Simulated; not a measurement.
# Se4Be4Hg6, r2SCAN: a self-consistent calculation at fixed positions

Program: an electronic-structure code (development build), plane waves with its own PAW datasets. The cell is a known structure type with other elements put in, at an estimated volume. It was generated, and needn't be a real material.

## Input

Lengths are in Å, energies in eV and positions fractional. Keys for the starting density, mixing and convergence are left out.

```yaml
crystal:
  lattice:
    - [-4.27059, 4.27059, 4.27059]
    - [4.27059, -4.27059, 4.27059]
    - [4.27059, 4.27059, -4.27059]
  atoms:
    - { symbol: Se, position: [0.548, 0.548, 0.548] }
    - { symbol: Se, position: [0.5, 0.0, 0.952] }
    - { symbol: Se, position: [0.952, 0.5, 0.0] }
    - { symbol: Se, position: [0.0, 0.952, 0.5] }
    - { symbol: Be, position: [0.028, 0.028, 0.028] }
    - { symbol: Be, position: [0.5, 0.0, 0.472] }
    - { symbol: Be, position: [0.472, 0.5, 0.0] }
    - { symbol: Be, position: [0.0, 0.472, 0.5] }
    - { symbol: Hg, position: [0.25, 0.555, 0.305] }
    - { symbol: Hg, position: [0.75, 0.945, 0.195] }
    - { symbol: Hg, position: [0.305, 0.25, 0.555] }
    - { symbol: Hg, position: [0.195, 0.75, 0.945] }
    - { symbol: Hg, position: [0.555, 0.305, 0.25] }
    - { symbol: Hg, position: [0.945, 0.195, 0.75] }
kpoints:
  mp_grid: { grid: [3, 3, 3], shift: [0.5, 0.5, 0.5] }
magnetization:
  spin_polarized: false
scf:
  occupations: { method: fermi_dirac }
  lower_state_search: "off"
hamiltonian:
  pseudopotentials: { kind: paw }
  xc: r2scan
basis:
  ecutwfc: 500
```

## Result

- Free energy: -105238.9882 eV per cell, -7517.0706 eV per atom (its zero depends on the PAW datasets)
- Energy extrapolated to zero smearing: -105238.8907 eV per cell
- Valence electrons: 192
- k-points at the start of the run: 4
- Spin: not polarised

Electrons near each atom are the smooth valence density's integral over a sphere (radii in Å: Se 1.40, Be 1.31, Hg 1.40). The spheres may overlap, only waves up to 11 Å⁻¹ are summed, and the values aren't ionic charges.

| Atom | Electrons |
|---|---|
| Se 1 | 15.36 |
| Se 2 | 15.36 |
| Se 3 | 15.36 |
| Se 4 | 15.36 |
| Be 5 | 1.29 |
| Be 6 | 1.29 |
| Be 7 | 1.29 |
| Be 8 | 1.29 |
| Hg 9 | 18.83 |
| Hg 10 | 18.83 |
| Hg 11 | 18.83 |
| Hg 12 | 18.83 |
| Hg 13 | 18.83 |
| Hg 14 | 18.83 |

Long-wave Fourier components of the smooth valence density, as its integral over the cell times exp(-iG·r), in electrons:

| h k l | d, Å | Re | Im |
|---|---|---|---|
| 0 0 1 | 6.040 | 0.00 | -13.1 |
| 0 1 0 | 6.040 | 0.00 | -13.1 |
| 0 1 -1 | 6.040 | 0.00 | 13.1 |
| 1 0 0 | 6.040 | 0.00 | -13.1 |
| 1 0 -1 | 6.040 | 0.00 | -13.1 |
| 1 -1 0 | 6.040 | 0.00 | 13.1 |
| 1 1 -1 | 4.271 | -69.5 | 0.00 |
| 1 -1 1 | 4.271 | -69.5 | 0.00 |
| 1 -1 -1 | 4.271 | -69.5 | 0.00 |
| 0 1 1 | 3.487 | 15.7 | 28.7 |
| 0 1 -2 | 3.487 | 15.7 | 28.7 |
| 1 0 1 | 3.487 | 15.7 | 28.7 |
| 1 0 -2 | 3.487 | -15.7 | -28.7 |
| 1 -2 0 | 3.487 | 15.7 | 28.7 |

This state isn't known to be the ground state.
